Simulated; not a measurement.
# Zn2P2Yb, a composed functional: a self-consistent calculation at fixed positions

Program: an electronic-structure code (development build), plane waves with its own PAW datasets. The cell matches entry 8103564 of the Crystallography Open Database, at 0.973 times its volume per atom.

## Input

Lengths are in Å, energies in eV and positions fractional. Keys for the starting density, mixing and convergence are left out.

```yaml
crystal:
  lattice:
    - [1.999193, 3.462701, 0.0]
    - [-1.999193, 3.462701, 0.0]
    - [0.0, 0.0, 6.682804]
  atoms:
    - { symbol: Zn, position: [0.3333, 0.3334, 0.634] }
    - { symbol: Zn, position: [0.6667, 0.6666, 0.366] }
    - { symbol: P, position: [0.3333, 0.3334, 0.2589] }
    - { symbol: P, position: [0.6667, 0.6666, 0.7411] }
    - { symbol: Yb, position: [0.0, 0.0, 0.0] }
kpoints:
  mp_grid: { grid: [3, 3, 2], shift: [0, 0, 0] }
magnetization:
  spin_polarized: false
scf:
  occupations: { method: fermi_dirac }
hamiltonian:
  pseudopotentials: { kind: paw }
  xc: { preset: r2scan0, exx: 0.062 }
basis:
  ecutwfc: 500
```

## Result

The hybrid ran on the mesh above. Its free energy and density were then corrected to a 5×5×3 mesh, by adding the change that an r2SCAN run showed between the two meshes.

- Free energy: -21977.5697 eV per cell, -4395.5139 eV per atom (its zero depends on the PAW datasets)
- Valence electrons: 58
- k-points at the start of the run: 8
- Spin: not polarised

Electrons near each atom are the smooth valence density's integral over a sphere (radii in Å: Zn 1.40, P 1.39, Yb 1.40). The spheres may overlap, only waves up to 11 Å⁻¹ are summed, and the values aren't ionic charges.

| Atom | Electrons |
|---|---|
| Zn 1 | 11.40 |
| Zn 2 | 11.40 |
| P 3 | 4.75 |
| P 4 | 4.75 |
| Yb 5 | 22.10 |

Long-wave Fourier components of the smooth valence density, as its integral over the cell times exp(-iG·r), in electrons:

| h k l | d, Å | Re | Im |
|---|---|---|---|
| 0 0 1 | 6.683 | 6.74 | 0.00 |
| 0 1 0 | 3.463 | 6.32 | 0.00 |
| 1 1 0 | 3.463 | 6.34 | 0.00 |
| 1 0 0 | 3.463 | 6.34 | 0.00 |
| 0 0 2 | 3.341 | 11.0 | 0.00 |
| 0 1 1 | 3.075 | 30.2 | 0.00 |
| 0 1 -1 | 3.075 | 14.8 | 0.00 |
| 1 0 1 | 3.075 | 30.2 | 0.00 |
| 1 0 -1 | 3.075 | 14.8 | 0.00 |
| 1 1 1 | 3.075 | 14.8 | 0.00 |
| 1 1 -1 | 3.075 | 30.2 | 0.00 |
| 0 1 2 | 2.405 | 3.47 | 0.00 |
| 0 1 -2 | 2.405 | 28.5 | 0.00 |
| 1 0 2 | 2.405 | 3.47 | 0.00 |

This state isn't known to be the ground state.
